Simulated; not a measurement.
# F6VHf, r2SCAN: a self-consistent calculation at fixed positions

Program: an electronic-structure code (development build), plane waves with its own PAW datasets. The cell matches entry 1532184 of the Crystallography Open Database, at 1.027 times its volume per atom.

## Input

Lengths are in Å, energies in eV and positions fractional. Keys for the starting density, mixing and convergence are left out.

```yaml
crystal:
  lattice:
    - [0.0, 4.05686788, 4.05686788]
    - [4.05686788, 0.0, 4.05686788]
    - [4.05686788, 4.05686788, 0.0]
  atoms:
    - { symbol: F, position: [0.24491, 0.24491, 0.75509] }
    - { symbol: F, position: [0.75509, 0.75509, 0.24491] }
    - { symbol: F, position: [0.75509, 0.24491, 0.24491] }
    - { symbol: F, position: [0.24491, 0.75509, 0.75509] }
    - { symbol: F, position: [0.24491, 0.75509, 0.24491] }
    - { symbol: F, position: [0.75509, 0.24491, 0.75509] }
    - { symbol: V, position: [0.5, 0.5, 0.5] }
    - { symbol: Hf, position: [0.0, 0.0, 0.0] }
kpoints:
  mp_grid: { grid: [4, 4, 4], shift: [0.0, 0.0, 0.0] }
magnetization:
  spin_polarized: true
scf:
  occupations: { method: fermi_dirac }
hamiltonian:
  pseudopotentials: { kind: paw }
  xc: r2scan
basis:
  ecutwfc: 500
```

## Result

- Free energy: -23520.7502 eV per cell, -2940.0938 eV per atom (its zero depends on the PAW datasets)
- Energy extrapolated to zero smearing: -23520.7502 eV per cell
- Valence electrons: 81
- k-points at the start of the run: 8
- Spin: collinear
- Total spin moment of the cell: about 3.0 μB

Electrons near each atom are the smooth valence density's integral over a sphere (radii in Å: F 0.96, V 1.40, Hf 1.40). The spheres may overlap, only waves up to 11 Å⁻¹ are summed, and the values aren't ionic charges. The spin moments are the program's own, from other spheres that don't overlap.

| Atom | Electrons | Spin moment, μB |
|---|---|---|
| F 1 | 6.80 | 0.01 |
| F 2 | 6.80 | 0.01 |
| F 3 | 6.80 | 0.01 |
| F 4 | 6.80 | 0.01 |
| F 5 | 6.80 | 0.01 |
| F 6 | 6.80 | 0.01 |
| V 7 | 12.20 | 2.26 |
| Hf 8 | 24.54 | 0.02 |

Long-wave Fourier components of the smooth valence density, as its integral over the cell times exp(-iG·r), in electrons:

| h k l | d, Å | Re | Im |
|---|---|---|---|
| 0 0 1 | 4.684 | 12.0 | 0.00 |
| 0 1 0 | 4.684 | 12.0 | 0.00 |
| 1 0 0 | 4.684 | 12.0 | 0.00 |
| 1 1 1 | 4.684 | 12.0 | 0.00 |
| 0 1 1 | 4.057 | 42.3 | 0.00 |
| 1 0 1 | 4.057 | 42.3 | 0.00 |
| 1 1 0 | 4.057 | 42.3 | 0.00 |
| 0 1 -1 | 2.869 | 14.2 | 0.00 |
| 1 0 -1 | 2.869 | 14.2 | 0.00 |
| 1 1 2 | 2.869 | 14.2 | 0.00 |
| 1 2 1 | 2.869 | 14.2 | 0.00 |
| 1 -1 0 | 2.869 | 14.2 | 0.00 |
| 2 1 1 | 2.869 | 14.2 | 0.00 |
| 0 1 2 | 2.446 | 7.45 | 0.00 |

This state isn't known to be the ground state.
